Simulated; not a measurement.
# Fe2NdGa2Mg2Li2Sn2Ag2, PBE: a self-consistent calculation at fixed positions

Program: an electronic-structure code (development build), plane waves with its own PAW datasets. The cell is a stack of two films. It was generated, and needn't be a real material.

## Input

Lengths are in Å, energies in eV and positions fractional. Keys for the starting density, mixing and convergence are left out.

```yaml
crystal:
  lattice:
    - [4.239005, -0.006049, 0.002792]
    - [2.112664, 4.787934, -0.003111]
    - [0.007558, -0.01079, 11.46877]
  atoms:
    - { symbol: Fe, position: [0.400435, 0.551118, 0.106423] }
    - { symbol: Fe, position: [0.878764, 0.726471, 0.281923] }
    - { symbol: Nd, position: [0.249796, 0.048699, 0.171986] }
    - { symbol: Ga, position: [0.525026, 0.463105, 0.30229] }
    - { symbol: Ga, position: [0.83442, 0.829176, 0.062093] }
    - { symbol: Mg, position: [0.535689, 0.577347, 0.563603] }
    - { symbol: Mg, position: [0.906096, 0.864077, 0.81842] }
    - { symbol: Li, position: [0.89144, 0.870099, 0.636575] }
    - { symbol: Li, position: [0.190392, 0.246309, 0.928672] }
    - { symbol: Sn, position: [0.809188, 0.936587, 0.440239] }
    - { symbol: Sn, position: [0.221362, 0.203551, 0.690747] }
    - { symbol: Ag, position: [0.275729, 0.229903, 0.498481] }
    - { symbol: Ag, position: [0.553493, 0.549477, 0.783246] }
kpoints:
  mp_grid: { grid: [5, 4, 2], shift: [0.0, 0.0, 0.0] }
magnetization:
  spin_polarized: false
scf:
  occupations: { method: fermi_dirac }
  lower_state_search: "off"
hamiltonian:
  pseudopotentials: { kind: paw }
  xc: pbe
basis:
  ecutwfc: 420
```

## Result

- Free energy: -55336.5141 eV per cell, -4256.6549 eV per atom (its zero depends on the PAW datasets)
- Energy extrapolated to zero smearing: -55336.1936 eV per cell
- Valence electrons: 164
- k-points at the start of the run: 22
- Spin: not polarised

Electrons near each atom are the smooth valence density's integral over a sphere (radii in Å: Fe 1.40, Nd 1.40, Ga 1.40, Mg 1.40, Li 1.40, Sn 1.40, Ag 1.40). The spheres may overlap, only waves up to 11 Å⁻¹ are summed, and the values aren't ionic charges.

| Atom | Electrons |
|---|---|
| Fe 1 | 15.69 |
| Fe 2 | 16.19 |
| Nd 3 | 11.79 |
| Ga 4 | 12.19 |
| Ga 5 | 12.30 |
| Mg 6 | 9.12 |
| Mg 7 | 9.08 |
| Li 8 | 3.38 |
| Li 9 | 2.63 |
| Sn 10 | 12.99 |
| Sn 11 | 12.65 |
| Ag 12 | 18.68 |
| Ag 13 | 18.19 |

Long-wave Fourier components of the smooth valence density, as its integral over the cell times exp(-iG·r), in electrons:

| h k l | d, Å | Re | Im |
|---|---|---|---|
| 0 0 1 | 11.469 | -13.1 | -12.0 |
| 0 0 2 | 5.734 | -14.2 | -11.7 |
| 0 1 0 | 4.791 | -11.2 | 14.9 |
| 0 1 -1 | 4.424 | -18.0 | 23.2 |
| 0 1 1 | 4.418 | 8.86 | 19.0 |
| 1 0 0 | 3.881 | -15.7 | -1.38 |
| 1 1 0 | 3.873 | -2.36 | 14.4 |
| 0 0 3 | 3.823 | -20.7 | -21.0 |
| 0 1 -2 | 3.680 | 20.5 | -13.8 |
| 1 0 1 | 3.678 | 6.91 | 0.24 |
| 1 0 -1 | 3.674 | -1.33 | 7.47 |
| 0 1 2 | 3.673 | 11.8 | -11.7 |
| 1 1 1 | 3.670 | 32.4 | 4.53 |
| 1 1 -1 | 3.668 | -1.40 | -1.31 |

This state isn't known to be the ground state.
